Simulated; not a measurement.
# Ti2Si2Yb2C2Li2, PBE: a self-consistent calculation at fixed positions

Program: an electronic-structure code (development build), plane waves with its own PAW datasets. The cell is a stack of two films. It was generated, and needn't be a real material.

## Input

Lengths are in Å, energies in eV and positions fractional. Keys for the starting density, mixing and convergence are left out.

```yaml
crystal:
  lattice:
    - [3.926929, -0.004057, 0.0487]
    - [-0.592998, 3.879245, 0.015627]
    - [0.13235, 0.063762, 11.150374]
  atoms:
    - { symbol: Ti, position: [0.346255, 0.757563, 0.331098] }
    - { symbol: Ti, position: [0.836754, 0.301973, 0.338312] }
    - { symbol: Si, position: [0.836038, 0.765116, 0.491694] }
    - { symbol: Si, position: [0.345026, 0.296225, 0.177747] }
    - { symbol: Yb, position: [0.849583, 0.777468, 0.10516] }
    - { symbol: Yb, position: [0.346635, 0.283571, 0.574056] }
    - { symbol: C, position: [0.95559, 0.51862, 0.821616] }
    - { symbol: C, position: [0.67664, 0.252778, 0.823243] }
    - { symbol: Li, position: [0.185659, 0.062481, 0.888841] }
    - { symbol: Li, position: [0.48902, 0.738831, 0.754891] }
kpoints:
  mp_grid: { grid: [5, 5, 2], shift: [0.0, 0.5, 0.0] }
magnetization:
  spin_polarized: false
scf:
  occupations: { method: fermi_dirac }
  lower_state_search: "off"
hamiltonian:
  pseudopotentials: { kind: paw }
  xc: pbe
basis:
  ecutwfc: 420
```

## Result

- Free energy: -34772.6058 eV per cell, -3477.2606 eV per atom (its zero depends on the PAW datasets)
- Energy extrapolated to zero smearing: -34772.4550 eV per cell
- Valence electrons: 94
- k-points at the start of the run: 26
- Spin: not polarised

Electrons near each atom are the smooth valence density's integral over a sphere (radii in Å: Ti 1.40, Si 1.40, Yb 1.40, C 1.06, Li 1.40). The spheres may overlap, only waves up to 11 Å⁻¹ are summed, and the values aren't ionic charges.

| Atom | Electrons |
|---|---|
| Ti 1 | 11.15 |
| Ti 2 | 11.15 |
| Si 3 | 3.58 |
| Si 4 | 3.61 |
| Yb 5 | 22.16 |
| Yb 6 | 22.14 |
| C 7 | 3.88 |
| C 8 | 3.90 |
| Li 9 | 2.97 |
| Li 10 | 3.01 |

Long-wave Fourier components of the smooth valence density, as its integral over the cell times exp(-iG·r), in electrons:

| h k l | d, Å | Re | Im |
|---|---|---|---|
| 0 0 1 | 11.147 | -10.5 | -15.6 |
| 0 0 2 | 5.574 | 2.63 | -13.3 |
| 1 0 0 | 3.880 | -0.09 | 1.43 |
| 0 1 0 | 3.878 | -4.65 | -0.60 |
| 0 0 3 | 3.716 | -4.33 | -0.52 |
| 1 0 1 | 3.694 | 30.6 | 12.3 |
| 0 1 1 | 3.676 | 25.8 | 23.4 |
| 0 1 -1 | 3.650 | -11.8 | 28.6 |
| 1 0 -1 | 3.636 | 4.49 | 32.4 |
| 1 0 2 | 3.224 | -0.36 | -4.55 |
| 0 1 2 | 3.201 | 5.97 | -7.18 |
| 0 1 -2 | 3.166 | -2.40 | -3.60 |
| 1 0 -2 | 3.147 | -0.83 | -4.96 |
| 1 -1 0 | 2.979 | 15.8 | -10.3 |

This state isn't known to be the ground state.
